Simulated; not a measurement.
# Tl2Ni2Co, PBE: a self-consistent calculation at fixed positions

Program: an electronic-structure code (development build), plane waves with its own PAW datasets. The cell is a crystal's, with a point defect. It was generated, and needn't be a real material.

## Input

Lengths are in Å, energies in eV and positions fractional. Keys for the starting density, mixing and convergence are left out.

```yaml
crystal:
  lattice:
    - [4.725669, -0.008209, 0.005087]
    - [-2.369944, 4.084606, -0.019977]
    - [0.006361, -0.025175, 5.916587]
  atoms:
    - { symbol: Tl, position: [0.333443, 0.679974, 0.252149] }
    - { symbol: Tl, position: [0.668401, 0.326782, 0.767079] }
    - { symbol: Ni, position: [0.993593, 0.968904, 0.97629] }
    - { symbol: Ni, position: [0.005984, 0.991521, 0.527611] }
    - { symbol: Co, position: [0.377097, 0.659298, 0.704184] }
kpoints:
  mp_grid: { grid: [5, 5, 3], shift: [0.0, 0.0, 0.5] }
magnetization:
  spin_polarized: false
scf:
  occupations: { method: fermi_dirac }
  lower_state_search: "off"
hamiltonian:
  pseudopotentials: { kind: paw }
  xc: pbe
basis:
  ecutwfc: 420
```

## Result

- Free energy: -39690.2367 eV per cell, -7938.0473 eV per atom (its zero depends on the PAW datasets)
- Energy extrapolated to zero smearing: -39690.0948 eV per cell
- Valence electrons: 79
- k-points at the start of the run: 38
- Spin: not polarised

Electrons near each atom are the smooth valence density's integral over a sphere (radii in Å: Tl 1.40, Ni 1.38, Co 1.39). The spheres may overlap, only waves up to 11 Å⁻¹ are summed, and the values aren't ionic charges.

| Atom | Electrons |
|---|---|
| Tl 1 | 11.18 |
| Tl 2 | 11.29 |
| Ni 3 | 17.11 |
| Ni 4 | 17.12 |
| Co 5 | 16.28 |

Long-wave Fourier components of the smooth valence density, as its integral over the cell times exp(-iG·r), in electrons:

| h k l | d, Å | Re | Im |
|---|---|---|---|
| 0 0 1 | 5.916 | -3.36 | 20.3 |
| 1 -1 0 | 4.096 | 17.5 | 10.1 |
| 1 0 0 | 4.083 | 11.4 | -9.87 |
| 0 1 0 | 4.080 | 14.6 | 16.0 |
| 1 -1 1 | 3.377 | 1.17 | -3.14 |
| 0 1 -1 | 3.373 | -1.01 | 0.56 |
| 1 0 -1 | 3.365 | 6.90 | 8.97 |
| 1 -1 -1 | 3.358 | -0.51 | -7.66 |
| 1 0 1 | 3.357 | -2.04 | 0.12 |
| 0 1 1 | 3.346 | 3.98 | -4.54 |
| 0 0 2 | 2.958 | 1.69 | -5.79 |
| 1 -1 2 | 2.405 | 37.0 | -11.9 |
| 0 1 -2 | 2.405 | 26.6 | -7.12 |
| 1 0 -2 | 2.398 | 39.7 | 3.36 |

This state isn't known to be the ground state.
